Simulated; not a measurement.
# Ca4NiSi2S7, PBE: a self-consistent calculation at fixed positions

Program: an electronic-structure code (development build), plane waves with its own PAW datasets. The cell is a known structure type with other elements put in, at an estimated volume. It was generated, and needn't be a real material.

## Input

Lengths are in Å, energies in eV and positions fractional. Keys for the starting density, mixing and convergence are left out.

```yaml
crystal:
  lattice:
    - [0.0, 5.61453, 0.0]
    - [6.103279, -2.807265, 0.0]
    - [1.308113, 0.0, -8.528654]
  atoms:
    - { symbol: Ca, position: [0.716, 0.42, 0.8605] }
    - { symbol: Ca, position: [0.296, 0.58, 0.1395] }
    - { symbol: Ni, position: [0.0, 0.0, 0.0] }
    - { symbol: Ca, position: [0.1599, 0.2818, 0.564] }
    - { symbol: Ca, position: [0.8781, 0.7182, 0.436] }
    - { symbol: Si, position: [0.4205, 0.851, 0.7157] }
    - { symbol: Si, position: [0.5695, 0.149, 0.2843] }
    - { symbol: S, position: [0.0621, 0.5722, 0.6503] }
    - { symbol: S, position: [0.4899, 0.4278, 0.3497] }
    - { symbol: S, position: [0.3257, 0.1254, 0.7826] }
    - { symbol: S, position: [0.2003, 0.8746, 0.2174] }
    - { symbol: S, position: [0.605, 0.724, 0.9107] }
    - { symbol: S, position: [0.881, 0.276, 0.0893] }
    - { symbol: S, position: [0.721, 0.0, 0.5] }
kpoints:
  mp_grid: { grid: [4, 3, 2], shift: [0.0, 0.0, 0.0] }
magnetization:
  spin_polarized: false
scf:
  occupations: { method: fermi_dirac, width: 0.0899 }
  lower_state_search: "off"
hamiltonian:
  pseudopotentials: { kind: paw }
  xc: pbe
basis:
  ecutwfc: 420
```

## Result

- Free energy: -20703.0225 eV per cell, -1478.7873 eV per atom (its zero depends on the PAW datasets)
- Energy extrapolated to zero smearing: -20702.9153 eV per cell
- Valence electrons: 108
- k-points at the start of the run: 14
- Spin: not polarised

Electrons near each atom are the smooth valence density's integral over a sphere (radii in Å: Ca 1.40, Ni 1.38, Si 1.40, S 1.32). The spheres may overlap, only waves up to 11 Å⁻¹ are summed, and the values aren't ionic charges.

| Atom | Electrons |
|---|---|
| Ca 1 | 8.93 |
| Ca 2 | 8.93 |
| Ni 3 | 17.41 |
| Ca 4 | 8.95 |
| Ca 5 | 8.95 |
| Si 6 | 3.55 |
| Si 7 | 3.55 |
| S 8 | 5.65 |
| S 9 | 5.65 |
| S 10 | 5.56 |
| S 11 | 5.56 |
| S 12 | 5.56 |
| S 13 | 5.56 |
| S 14 | 5.54 |

Long-wave Fourier components of the smooth valence density, as its integral over the cell times exp(-iG·r), in electrons:

| h k l | d, Å | Re | Im |
|---|---|---|---|
| 0 0 1 | 8.529 | 10.5 | 0.00 |
| 0 1 0 | 6.033 | 3.51 | 0.00 |
| 0 1 1 | 5.320 | 16.3 | 0.00 |
| 1 0 0 | 5.090 | 15.7 | -1.24 |
| 1 -1 0 | 5.090 | 15.7 | -1.24 |
| 0 1 -1 | 4.607 | 3.68 | 0.00 |
| 1 0 1 | 4.500 | 2.55 | 1.12 |
| 1 -1 -1 | 4.500 | 2.55 | 1.12 |
| 0 0 2 | 4.264 | 16.8 | 0.00 |
| 1 0 -1 | 4.253 | 9.94 | 1.20 |
| 1 -1 1 | 4.253 | 9.94 | 1.20 |
| 0 1 2 | 3.761 | 10.4 | 0.00 |
| 1 0 2 | 3.377 | 2.16 | 0.12 |
| 1 -1 -2 | 3.377 | 2.16 | 0.12 |

This state isn't known to be the ground state.
